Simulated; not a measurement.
# H8Ru2Mg4, a composed functional: a self-consistent calculation at fixed positions

Program: an electronic-structure code (development build), plane waves with its own PAW datasets. The cell is a slab in vacuum. It was generated, and needn't be a real material.

## Input

Lengths are in Å, energies in eV and positions fractional. Keys for the starting density, mixing and convergence are left out.

```yaml
crystal:
  lattice:
    - [4.691378, 0.0, 0.0]
    - [-0.153061, 5.397859, 0.0]
    - [0.0, 0.0, 22.08404246]
  atoms:
    - { symbol: H, position: [0.482309, 0.737562, 0.3848933] }
    - { symbol: H, position: [0.042544, 0.244015, 0.47603523] }
    - { symbol: H, position: [0.527679, 0.211181, 0.48204842] }
    - { symbol: H, position: [0.082597, 0.556849, 0.6151067] }
    - { symbol: Ru, position: [0.30706, 0.743753, 0.57648634] }
    - { symbol: Ru, position: [0.787095, 0.040356, 0.51718116] }
    - { symbol: H, position: [0.281129, 0.556604, 0.51570837] }
    - { symbol: H, position: [0.814122, 0.220729, 0.57273513] }
    - { symbol: H, position: [0.78462, 0.822221, 0.46427478] }
    - { symbol: H, position: [0.243521, 0.137923, 0.39471323] }
    - { symbol: Mg, position: [0.260538, 0.89708, 0.45885837] }
    - { symbol: Mg, position: [0.744612, 0.0518, 0.38543533] }
    - { symbol: Mg, position: [0.783217, 0.561426, 0.5278247] }
    - { symbol: Mg, position: [0.296951, 0.233574, 0.55703498] }
kpoints:
  mp_grid: { grid: [4, 4, 1], shift: [0.0, 0.5, 0.0] }
magnetization:
  spin_polarized: false
scf:
  occupations: { method: fermi_dirac, width: 0.0285 }
  lower_state_search: "off"
hamiltonian:
  pseudopotentials: { kind: paw }
  xc: { exchange: { pbe: 0.87, rpw86: 0.13 }, correlation: pbe }
efield:
  axis: 3
  dipole_correction: true
basis:
  ecutwfc: 420
```

## Result

- Free energy: -19593.3739 eV per cell, -1399.5267 eV per atom (its zero depends on the PAW datasets)
- Energy extrapolated to zero smearing: -19593.3681 eV per cell
- Valence electrons: 80
- k-points at the start of the run: 8
- Spin: not polarised

Electrons near each atom are the smooth valence density's integral over a sphere (radii in Å: H 0.66, Ru 1.40, Mg 1.40). The spheres may overlap, only waves up to 11 Å⁻¹ are summed, and the values aren't ionic charges.

| Atom | Electrons |
|---|---|
| H 1 | 0.61 |
| H 2 | 0.64 |
| H 3 | 0.68 |
| H 4 | 0.68 |
| Ru 5 | 15.21 |
| Ru 6 | 15.60 |
| H 7 | 0.70 |
| H 8 | 0.75 |
| H 9 | 0.74 |
| H 10 | 0.62 |
| Mg 11 | 9.12 |
| Mg 12 | 8.70 |
| Mg 13 | 9.13 |
| Mg 14 | 9.20 |

Long-wave Fourier components of the smooth valence density, as the integral over the cell of the density times exp(-iG·r), in electrons:

| h k l | d, Å | Re | Im |
|---|---|---|---|
| 0 0 1 | 22.084 | -73.0 | 4.66 |
| 0 0 2 | 11.042 | 54.6 | -10.3 |
| 0 0 3 | 7.361 | -31.8 | 16.8 |
| 0 0 4 | 5.521 | 11.9 | -22.3 |
| 0 1 0 | 5.398 | 20.2 | 6.42 |
| 0 1 1 | 5.244 | -21.5 | -13.7 |
| 0 1 -1 | 5.244 | -14.5 | 2.29 |
| 0 1 2 | 4.849 | 17.6 | 16.4 |
| 0 1 -2 | 4.849 | 7.20 | -8.84 |
| 1 0 0 | 4.689 | -2.88 | -0.22 |
| 1 0 1 | 4.587 | 10.3 | -0.60 |
| 1 0 -1 | 4.587 | -5.96 | 0.65 |
| 0 0 5 | 4.417 | 0.59 | 24.6 |
| 0 1 3 | 4.353 | -10.1 | -13.4 |

This state isn't known to be the ground state.
